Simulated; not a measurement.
# La2O12N6, a composed functional: a self-consistent calculation at fixed positions

Program: an electronic-structure code (development build), plane waves with its own PAW datasets. The cell is a crystal's, with a point defect. It was generated, and needn't be a real material.

## Input

Lengths are in Å, energies in eV and positions fractional. Keys for the starting density, mixing and convergence are left out.

```yaml
crystal:
  lattice:
    - [-0.034688, 0.013225, 4.128751]
    - [-5.405136, -3.011537, -1.341166]
    - [5.419015, -9.025397, -0.074693]
  atoms:
    - { symbol: La, position: [0.276452, 0.002174, 0.002042] }
    - { symbol: La, position: [0.7671, 0.49629, 0.500346] }
    - { symbol: O, position: [0.650526, 0.093162, 0.501667] }
    - { symbol: O, position: [0.14831, 0.588225, 0.998399] }
    - { symbol: O, position: [0.86013, 0.698887, 0.298793] }
    - { symbol: O, position: [0.368547, 0.204253, 0.802203] }
    - { symbol: O, position: [0.346872, 0.203651, 0.203665] }
    - { symbol: O, position: [0.849017, 0.700996, 0.697927] }
    - { symbol: O, position: [0.351403, 0.754252, 0.50498] }
    - { symbol: O, position: [0.854723, 0.258359, 0.995916] }
    - { symbol: O, position: [0.730816, 0.868048, 0.128676] }
    - { symbol: "N", position: [0.226072, 0.366849, 0.626695] }
    - { symbol: O, position: [0.241488, 0.369068, 0.375277] }
    - { symbol: O, position: [0.730379, 0.870496, 0.870916] }
    - { symbol: O, position: [0.892421, 0.466481, 0.002266] }
    - { symbol: "N", position: [0.393039, 0.962375, 0.499304] }
    - { symbol: "N", position: [0.638073, 0.760026, 0.228057] }
    - { symbol: "N", position: [0.16306, 0.269487, 0.726616] }
    - { symbol: "N", position: [0.148309, 0.268957, 0.270441] }
    - { symbol: "N", position: [0.654322, 0.767645, 0.769527] }
kpoints:
  mp_grid: { grid: [5, 3, 2], shift: [0.0, 0.0, 0.0] }
magnetization:
  spin_polarized: false
scf:
  occupations: { method: gaussian, width: 0.0115 }
  lower_state_search: "off"
hamiltonian:
  pseudopotentials: { kind: paw }
  xc:
    exchange: { pbe: { weight: 1.0, kappa: 0.974, mu: 0.1709 } }
    correlation: pbesol
basis:
  ecutwfc: 420
```

## Result

- Free energy: -21487.4097 eV per cell, -1074.3705 eV per atom (its zero depends on the PAW datasets)
- Energy extrapolated to zero smearing: -21487.4095 eV per cell
- Valence electrons: 124
- k-points at the start of the run: 16
- Spin: not polarised

Electrons near each atom are the smooth valence density's integral over a sphere (radii in Å: La 1.40, O 0.95, N 1.02). The spheres may overlap, only waves up to 11 Å⁻¹ are summed, and the values aren't ionic charges.

| Atom | Electrons |
|---|---|
| La 1 | 8.12 |
| La 2 | 8.17 |
| O 3 | 6.05 |
| O 4 | 6.19 |
| O 5 | 5.85 |
| O 6 | 5.87 |
| O 7 | 6.05 |
| O 8 | 6.00 |
| O 9 | 5.90 |
| O 10 | 5.91 |
| O 11 | 5.92 |
| N 12 | 5.31 |
| O 13 | 5.97 |
| O 14 | 6.02 |
| O 15 | 6.50 |
| N 16 | 6.02 |
| N 17 | 5.69 |
| N 18 | 5.79 |
| N 19 | 6.07 |
| N 20 | 6.10 |

Long-wave Fourier components of the smooth valence density, as its integral over the cell times exp(-iG·r), in electrons:

| h k l | d, Å | Re | Im |
|---|---|---|---|
| 0 0 1 | 10.521 | 1.31 | -0.50 |
| 0 1 0 | 6.192 | -1.08 | 0.08 |
| 0 1 -1 | 5.417 | 8.85 | -1.32 |
| 0 0 2 | 5.260 | 11.5 | 0.49 |
| 0 1 1 | 5.259 | 7.62 | 0.11 |
| 0 1 -2 | 4.077 | -2.74 | -0.05 |
| 1 0 0 | 4.039 | -0.29 | 1.38 |
| 0 1 2 | 3.944 | 0.60 | -1.39 |
| 1 0 -1 | 3.797 | 11.5 | 4.66 |
| 1 -1 0 | 3.757 | 7.71 | 2.28 |
| 1 0 1 | 3.745 | 8.81 | 3.46 |
| 1 -1 1 | 3.539 | -0.41 | -0.59 |
| 1 -1 -1 | 3.537 | -1.32 | 0.94 |
| 0 0 3 | 3.507 | -0.02 | 0.55 |

This state isn't known to be the ground state.
